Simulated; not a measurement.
# Be2Se2, PBE: a self-consistent calculation at fixed positions

Program: an electronic-structure code (development build), plane waves with its own PAW datasets. The cell is strained, with displaced atoms. It was generated, and needn't be a real material.

## Input

Lengths are in Å, energies in eV and positions fractional. Keys for the starting density, mixing and convergence are left out.

```yaml
crystal:
  lattice:
    - [-2.519891, -0.005901, 2.520853]
    - [2.520422, -0.000285, 2.521384]
    - [0.005616, 5.043632, -0.006186]
  atoms:
    - { symbol: Be, position: [0.009175, 0.989524, 0.012849] }
    - { symbol: Be, position: [0.501007, 0.510171, 0.501871] }
    - { symbol: Se, position: [0.974032, 0.489289, 0.249151] }
    - { symbol: Se, position: [0.48802, 0.006112, 0.740158] }
kpoints:
  mp_grid: { grid: [5, 5, 4], shift: [0.0, 0.5, 0.5] }
magnetization:
  spin_polarized: false
scf:
  occupations: { method: fermi_dirac }
  lower_state_search: "off"
hamiltonian:
  pseudopotentials: { kind: paw }
  xc: pbe
basis:
  ecutwfc: 420
```

## Result

- Free energy: -11126.6485 eV per cell, -2781.6621 eV per atom (its zero depends on the PAW datasets)
- Energy extrapolated to zero smearing: -11126.6485 eV per cell
- Valence electrons: 36
- k-points at the start of the run: 50
- Spin: not polarised

Electrons near each atom are the smooth valence density's integral over a sphere (radii in Å: Be 1.31, Se 1.40). The spheres may overlap, only waves up to 11 Å⁻¹ are summed, and the values aren't ionic charges.

| Atom | Electrons |
|---|---|
| Be 1 | 2.29 |
| Be 2 | 2.40 |
| Se 3 | 15.37 |
| Se 4 | 15.34 |

Long-wave Fourier components of the smooth valence density, as its integral over the cell times exp(-iG·r), in electrons:

| h k l | d, Å | Re | Im |
|---|---|---|---|
| 0 0 1 | 5.044 | -0.79 | -0.10 |
| 0 1 0 | 3.565 | 0.01 | -1.17 |
| 1 0 0 | 3.564 | -0.13 | 1.01 |
| 1 0 -1 | 2.915 | -0.76 | 21.4 |
| 0 1 -1 | 2.912 | 0.65 | -21.3 |
| 0 1 1 | 2.911 | 0.04 | 21.4 |
| 1 0 1 | 2.906 | 4.32 | -21.2 |
| 0 0 2 | 2.522 | -18.5 | -1.36 |
| 1 1 0 | 2.521 | -18.4 | -2.58 |
| 1 -1 0 | 2.520 | -18.5 | -2.04 |
| 1 1 -1 | 2.257 | 2.16 | 0.25 |
| 1 -1 -1 | 2.256 | 0.34 | 0.01 |
| 1 1 1 | 2.253 | -1.18 | -0.19 |
| 1 -1 1 | 2.252 | 0.63 | 0.06 |

This state isn't known to be the ground state.
